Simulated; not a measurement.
# Zn2I4, a composed functional: a self-consistent calculation at fixed positions

Program: an electronic-structure code (development build), plane waves with its own PAW datasets. The cell is strained, with displaced atoms. It was generated, and needn't be a real material.

## Input

Lengths are in Å, energies in eV and positions fractional. Keys for the starting density, mixing and convergence are left out.

```yaml
crystal:
  lattice:
    - [6.422253, 3.641958, -0.022874]
    - [-2.181868, 3.713176, 0.001454]
    - [-0.018718, -0.008224, 6.534651]
  atoms:
    - { symbol: Zn, position: [0.014171, 0.997623, 0.996008] }
    - { symbol: Zn, position: [0.492048, 0.489743, 0.009827] }
    - { symbol: I, position: [0.175787, 0.528313, 0.250241] }
    - { symbol: I, position: [0.675058, 0.004286, 0.239244] }
    - { symbol: I, position: [0.323105, 0.988199, 0.757751] }
    - { symbol: I, position: [0.827522, 0.487949, 0.750487] }
kpoints:
  mp_grid: { grid: [3, 4, 3], shift: [0.5, 0.5, 0.5] }
magnetization:
  spin_polarized: false
scf:
  occupations: { method: cold, width: 0.0403 }
  lower_state_search: "off"
hamiltonian:
  pseudopotentials: { kind: paw }
  xc: { exchange: r2scan, correlation: pbesol }
basis:
  ecutwfc: 500
```

## Result

- Free energy: -36815.6886 eV per cell, -6135.9481 eV per atom (its zero depends on the PAW datasets)
- Energy extrapolated to zero smearing: -36815.6886 eV per cell
- Valence electrons: 92
- k-points at the start of the run: 18
- Spin: not polarised

Electrons near each atom are the smooth valence density's integral over a sphere (radii in Å: Zn 1.40, I 1.40). The spheres may overlap, only waves up to 11 Å⁻¹ are summed, and the values aren't ionic charges.

| Atom | Electrons |
|---|---|
| Zn 1 | 10.80 |
| Zn 2 | 10.79 |
| I 3 | 15.09 |
| I 4 | 15.07 |
| I 5 | 15.08 |
| I 6 | 15.07 |

Long-wave Fourier components of the smooth valence density, as the integral over the cell of the density times exp(-iG·r), in electrons:

| h k l | d, Å | Re | Im |
|---|---|---|---|
| 1 0 0 | 7.382 | 0.30 | -1.72 |
| 0 0 1 | 6.535 | 23.4 | -0.36 |
| 1 0 -1 | 4.908 | -0.79 | -2.43 |
| 1 0 1 | 4.878 | -0.64 | 0.17 |
| 0 1 0 | 4.306 | 0.21 | 1.43 |
| 1 -1 0 | 3.745 | -6.86 | -1.44 |
| 1 1 0 | 3.695 | 0.70 | 0.58 |
| 2 0 0 | 3.691 | -9.65 | -0.59 |
| 0 1 1 | 3.597 | 3.09 | 0.20 |
| 0 1 -1 | 3.595 | -0.37 | -1.04 |
| 0 0 2 | 3.267 | -25.7 | -0.95 |
| 1 -1 -1 | 3.254 | -19.9 | -0.97 |
| 1 -1 1 | 3.244 | 53.1 | -0.82 |
| 2 0 -1 | 3.222 | 50.9 | -0.64 |

This state isn't known to be the ground state.
